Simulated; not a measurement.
# S4Mn2Co, r2SCAN: a self-consistent calculation at fixed positions

Program: an electronic-structure code (development build), plane waves with its own PAW datasets. The cell is a known structure type with other elements put in, at an estimated volume. It was generated, and needn't be a real material.

## Input

Lengths are in Å, energies in eV and positions fractional. Keys for the starting density, mixing and convergence are left out.

```yaml
crystal:
  lattice:
    - [0.0, 5.28884992, 0.0]
    - [5.28884992, 0.0, 0.0]
    - [2.64442496, 2.64442496, -4.91429591]
  atoms:
    - { symbol: S, position: [0.405, 0.405, 0.73] }
    - { symbol: S, position: [0.595, 0.135, 0.27] }
    - { symbol: S, position: [0.865, 0.865, 0.73] }
    - { symbol: S, position: [0.135, 0.595, 0.27] }
    - { symbol: Mn, position: [0.75, 0.25, 0.5] }
    - { symbol: Mn, position: [0.5, 0.5, 0.0] }
    - { symbol: Co, position: [0.0, 0.0, 0.0] }
kpoints:
  mp_grid: { grid: [4, 4, 4], shift: [0.0, 0.0, 0.5] }
magnetization:
  spin_polarized: false
scf:
  occupations: { method: fermi_dirac, width: 0.0227 }
  lower_state_search: "off"
hamiltonian:
  pseudopotentials: { kind: paw }
  xc: r2scan
basis:
  ecutwfc: 500
```

## Result

- Free energy: -16563.2210 eV per cell, -2366.1744 eV per atom (its zero depends on the PAW datasets)
- Energy extrapolated to zero smearing: -16563.2149 eV per cell
- Valence electrons: 71
- k-points at the start of the run: 12
- Spin: not polarised

Electrons near each atom are the smooth valence density's integral over a sphere (radii in Å: S 1.32, Mn 1.40, Co 1.39). The spheres may overlap, only waves up to 11 Å⁻¹ are summed, and the values aren't ionic charges.

| Atom | Electrons |
|---|---|
| S 1 | 5.45 |
| S 2 | 5.45 |
| S 3 | 5.45 |
| S 4 | 5.45 |
| Mn 5 | 15.00 |
| Mn 6 | 15.09 |
| Co 7 | 16.29 |

Long-wave Fourier components of the smooth valence density, as its integral over the cell times exp(-iG·r), in electrons:

| h k l | d, Å | Re | Im |
|---|---|---|---|
| 0 0 1 | 4.914 | 12.7 | 0.00 |
| 0 1 0 | 4.657 | 0.72 | -12.6 |
| 0 1 1 | 4.657 | 0.72 | 12.6 |
| 1 0 0 | 4.657 | 0.72 | 12.6 |
| 1 0 1 | 4.657 | 0.72 | -12.6 |
| 1 1 1 | 3.740 | 13.9 | 0.00 |
| 1 -1 0 | 3.740 | 13.9 | 0.00 |
| 1 1 0 | 2.976 | 33.1 | 10.0 |
| 1 1 2 | 2.976 | 33.1 | -10.0 |
| 1 -1 1 | 2.976 | 33.1 | 10.0 |
| 1 -1 -1 | 2.976 | 33.1 | -10.0 |
| 0 1 2 | 2.785 | 3.11 | -9.83 |
| 0 1 -1 | 2.785 | 3.11 | 9.83 |
| 1 0 2 | 2.785 | 3.11 | 9.83 |

This state isn't known to be the ground state.
